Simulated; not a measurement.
# Sr2N4H8, a composed functional: a self-consistent calculation at fixed positions

Program: an electronic-structure code (development build), plane waves with its own PAW datasets. The cell matches entry 1535849 of the Crystallography Open Database, at 1.018 times its volume per atom.

## Input

Lengths are in Å, energies in eV and positions fractional. Keys for the starting density, mixing and convergence are left out.

```yaml
crystal:
  lattice:
    - [0.0, 5.483001, 0.0]
    - [5.483001, 0.0, 0.0]
    - [2.7415, 2.7415, -5.487024]
  atoms:
    - { symbol: Sr, position: [0.0, 0.0, 0.0] }
    - { symbol: Sr, position: [0.75, 0.25, 0.5] }
    - { symbol: "N", position: [0.24, 0.24, 0.52] }
    - { symbol: "N", position: [0.99, 0.49, 0.02] }
    - { symbol: "N", position: [0.51, 0.01, 0.98] }
    - { symbol: "N", position: [0.76, 0.76, 0.48] }
    - { symbol: H, position: [0.86, 0.7, 0.6] }
    - { symbol: H, position: [0.45, 0.79, 0.1] }
    - { symbol: H, position: [0.54, 0.7, 0.6] }
    - { symbol: H, position: [0.45, 0.11, 0.1] }
    - { symbol: H, position: [0.89, 0.55, 0.9] }
    - { symbol: H, position: [0.3, 0.14, 0.4] }
    - { symbol: H, position: [0.21, 0.55, 0.9] }
    - { symbol: H, position: [0.3, 0.46, 0.4] }
kpoints:
  mp_grid: { grid: [4, 4, 4], shift: [0.0, 0.0, 0.5] }
magnetization:
  spin_polarized: false
scf:
  occupations: { method: fermi_dirac, width: 0.0105 }
  lower_state_search: "off"
hamiltonian:
  pseudopotentials: { kind: paw }
  xc: { exchange: slater, correlation: lyp }
basis:
  ecutwfc: 420
```

## Result

- Free energy: -8399.6978 eV per cell, -599.9784 eV per atom (its zero depends on the PAW datasets)
- Energy extrapolated to zero smearing: -8399.6978 eV per cell
- Valence electrons: 48
- k-points at the start of the run: 11
- Spin: not polarised

Electrons near each atom are the smooth valence density's integral over a sphere (radii in Å: Sr 1.40, N 1.02, H 0.66). The spheres may overlap, only waves up to 11 Å⁻¹ are summed, and the values aren't ionic charges.

| Atom | Electrons |
|---|---|
| Sr 1 | 8.05 |
| Sr 2 | 8.05 |
| N 3 | 5.03 |
| N 4 | 5.03 |
| N 5 | 5.03 |
| N 6 | 5.03 |
| H 7 | 0.82 |
| H 8 | 0.82 |
| H 9 | 0.82 |
| H 10 | 0.82 |
| H 11 | 0.82 |
| H 12 | 0.82 |
| H 13 | 0.82 |
| H 14 | 0.82 |

Long-wave Fourier components of the smooth valence density, as its integral over the cell times exp(-iG·r), in electrons:

| h k l | d, Å | Re | Im |
|---|---|---|---|
| 0 1 0 | 4.905 | 6.38 | -6.38 |
| 0 1 1 | 4.905 | 6.38 | 6.38 |
| 1 0 0 | 4.905 | 6.38 | 6.38 |
| 1 0 1 | 4.905 | 6.38 | -6.38 |
| 1 1 2 | 3.166 | -6.65 | 0.00 |
| 1 1 0 | 3.166 | -6.65 | 0.00 |
| 1 -1 1 | 3.166 | -6.65 | 0.00 |
| 1 -1 -1 | 3.166 | -6.65 | 0.00 |
| 0 1 2 | 3.043 | 4.47 | -4.47 |
| 0 1 -1 | 3.043 | 4.47 | 4.47 |
| 1 0 2 | 3.043 | 4.47 | 4.47 |
| 1 0 -1 | 3.043 | 4.47 | -4.47 |
| 0 0 2 | 2.744 | 22.1 | 0.00 |
| 0 2 1 | 2.741 | 22.4 | 0.00 |

This state isn't known to be the ground state.
